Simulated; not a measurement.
# K4H4Au4, r2SCAN: a self-consistent calculation at fixed positions

Program: an electronic-structure code (development build), plane waves with its own PAW datasets. The cell is a known structure type with other elements put in, then strained and with its atoms displaced. It was generated, and needn't be a real material.

## Input

Lengths are in Å, energies in eV and positions fractional. Keys for the starting density, mixing and convergence are left out.

```yaml
crystal:
  lattice:
    - [6.237525, -0.000224, 0.000826]
    - [-0.00015, 4.165718, 2.0e-05]
    - [-2.837859, 0.000138, 7.64866]
  atoms:
    - { symbol: K, position: [0.764324, 0.257457, 0.056042] }
    - { symbol: K, position: [0.742833, 0.766194, 0.446758] }
    - { symbol: K, position: [0.236269, 0.744193, 0.942179] }
    - { symbol: K, position: [0.260785, 0.252554, 0.560386] }
    - { symbol: H, position: [0.299572, 0.136705, 0.232261] }
    - { symbol: H, position: [0.196896, 0.636822, 0.263608] }
    - { symbol: H, position: [0.691164, 0.860717, 0.762211] }
    - { symbol: H, position: [0.80709, 0.352244, 0.737845] }
    - { symbol: Au, position: [0.442857, 0.273967, 0.206398] }
    - { symbol: Au, position: [0.046373, 0.760285, 0.289399] }
    - { symbol: Au, position: [0.554526, 0.734809, 0.785858] }
    - { symbol: Au, position: [0.94926, 0.243337, 0.712568] }
kpoints:
  mp_grid: { grid: [3, 4, 3], shift: [0.5, 0.5, 0.5] }
magnetization:
  spin_polarized: false
scf:
  occupations: { method: fermi_dirac }
  lower_state_search: "off"
hamiltonian:
  pseudopotentials: { kind: paw }
  xc: r2scan
total_charge: 2
basis:
  ecutwfc: 500
```

## Result

- Free energy: -58886.1603 eV per cell, -4907.1800 eV per atom (its zero depends on the PAW datasets)
- Energy extrapolated to zero smearing: -58886.0974 eV per cell
- Valence electrons: 114
- k-points at the start of the run: 18
- Spin: not polarised

Electrons near each atom are the smooth valence density's integral over a sphere (radii in Å: K 1.40, H 0.66, Au 1.40). The spheres may overlap, only waves up to 11 Å⁻¹ are summed, and the values aren't ionic charges.

| Atom | Electrons |
|---|---|
| K 1 | 7.98 |
| K 2 | 7.99 |
| K 3 | 7.98 |
| K 4 | 7.98 |
| H 5 | 1.52 |
| H 6 | 1.47 |
| H 7 | 1.81 |
| H 8 | 1.79 |
| Au 9 | 18.30 |
| Au 10 | 18.30 |
| Au 11 | 18.35 |
| Au 12 | 18.36 |

Long-wave Fourier components of the smooth valence density, as its integral over the cell times exp(-iG·r), in electrons:

| h k l | d, Å | Re | Im |
|---|---|---|---|
| 0 0 1 | 7.649 | 0.31 | 0.66 |
| 1 0 0 | 5.848 | 0.96 | 0.16 |
| 1 0 -1 | 5.700 | 0.49 | -0.03 |
| 0 1 0 | 4.166 | -1.97 | 0.03 |
| 1 0 1 | 4.020 | -23.9 | -0.84 |
| 1 0 -2 | 3.877 | 0.41 | -1.53 |
| 0 0 2 | 3.825 | -33.9 | -1.23 |
| 0 1 1 | 3.658 | -1.60 | -0.66 |
| 0 1 -1 | 3.658 | -2.05 | -1.12 |
| 1 -1 0 | 3.393 | 4.32 | 0.81 |
| 1 1 0 | 3.393 | 2.25 | 0.80 |
| 1 -1 -1 | 3.363 | 30.5 | 0.39 |
| 1 1 -1 | 3.363 | -30.9 | 0.25 |
| 2 0 -1 | 3.117 | -2.00 | 0.41 |

This state isn't known to be the ground state.
